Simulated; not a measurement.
# NEr3In, PBE: a self-consistent calculation at fixed positions

Program: an electronic-structure code (development build), plane waves with its own PAW datasets. The cell is strained, with displaced atoms. It was generated, and needn't be a real material.

## Input

Lengths are in Å, energies in eV and positions fractional. Keys for the starting density, mixing and convergence are left out.

```yaml
crystal:
  lattice:
    - [5.013922, 0.00598, 0.012523]
    - [0.00598, 4.677226, -0.091064]
    - [0.012523, -0.091064, 4.634361]
  atoms:
    - { symbol: "N", position: [0.534945, 0.501758, 0.490906] }
    - { symbol: Er, position: [0.45795, 0.504923, 0.005055] }
    - { symbol: Er, position: [0.012337, 0.494866, 0.502188] }
    - { symbol: Er, position: [0.47418, 0.992708, 0.516527] }
    - { symbol: In, position: [0.030038, 0.018561, 0.011665] }
kpoints:
  mp_grid: { grid: [4, 4, 4], shift: [0.5, 0.0, 0.5] }
magnetization:
  spin_polarized: false
scf:
  occupations: { method: fermi_dirac }
  lower_state_search: "off"
hamiltonian:
  pseudopotentials: { kind: paw }
  xc: pbe
basis:
  ecutwfc: 420
```

## Result

- Free energy: -42243.8776 eV per cell, -8448.7755 eV per atom (its zero depends on the PAW datasets)
- Energy extrapolated to zero smearing: -42243.0907 eV per cell
- Valence electrons: 84
- k-points at the start of the run: 32
- Spin: not polarised

Electrons near each atom are the smooth valence density's integral over a sphere (radii in Å: N 1.02, Er 1.40, In 1.40). The spheres may overlap, only waves up to 11 Å⁻¹ are summed, and the values aren't ionic charges.

| Atom | Electrons |
|---|---|
| N 1 | 4.85 |
| Er 2 | 20.16 |
| Er 3 | 20.07 |
| Er 4 | 20.14 |
| In 5 | 11.60 |

Long-wave Fourier components of the smooth valence density, as its integral over the cell times exp(-iG·r), in electrons:

| h k l | d, Å | Re | Im |
|---|---|---|---|
| 1 0 0 | 5.014 | -11.7 | -10.3 |
| 0 1 0 | 4.675 | -12.3 | -0.34 |
| 0 0 1 | 4.632 | -12.1 | 0.53 |
| 1 1 0 | 3.424 | -3.98 | -2.34 |
| 1 -1 0 | 3.415 | -3.99 | 3.06 |
| 1 0 1 | 3.411 | -3.28 | -4.08 |
| 1 0 -1 | 3.393 | -3.45 | -1.48 |
| 0 1 -1 | 3.356 | -3.29 | -2.25 |
| 0 1 1 | 3.228 | -3.55 | 0.76 |
| 1 -1 1 | 2.792 | 44.7 | 1.56 |
| 1 1 -1 | 2.787 | 44.0 | 6.76 |
| 1 1 1 | 2.721 | 43.6 | 1.36 |
| 1 -1 -1 | 2.707 | 43.3 | 6.87 |
| 2 0 0 | 2.507 | 44.3 | 4.97 |

This state isn't known to be the ground state.
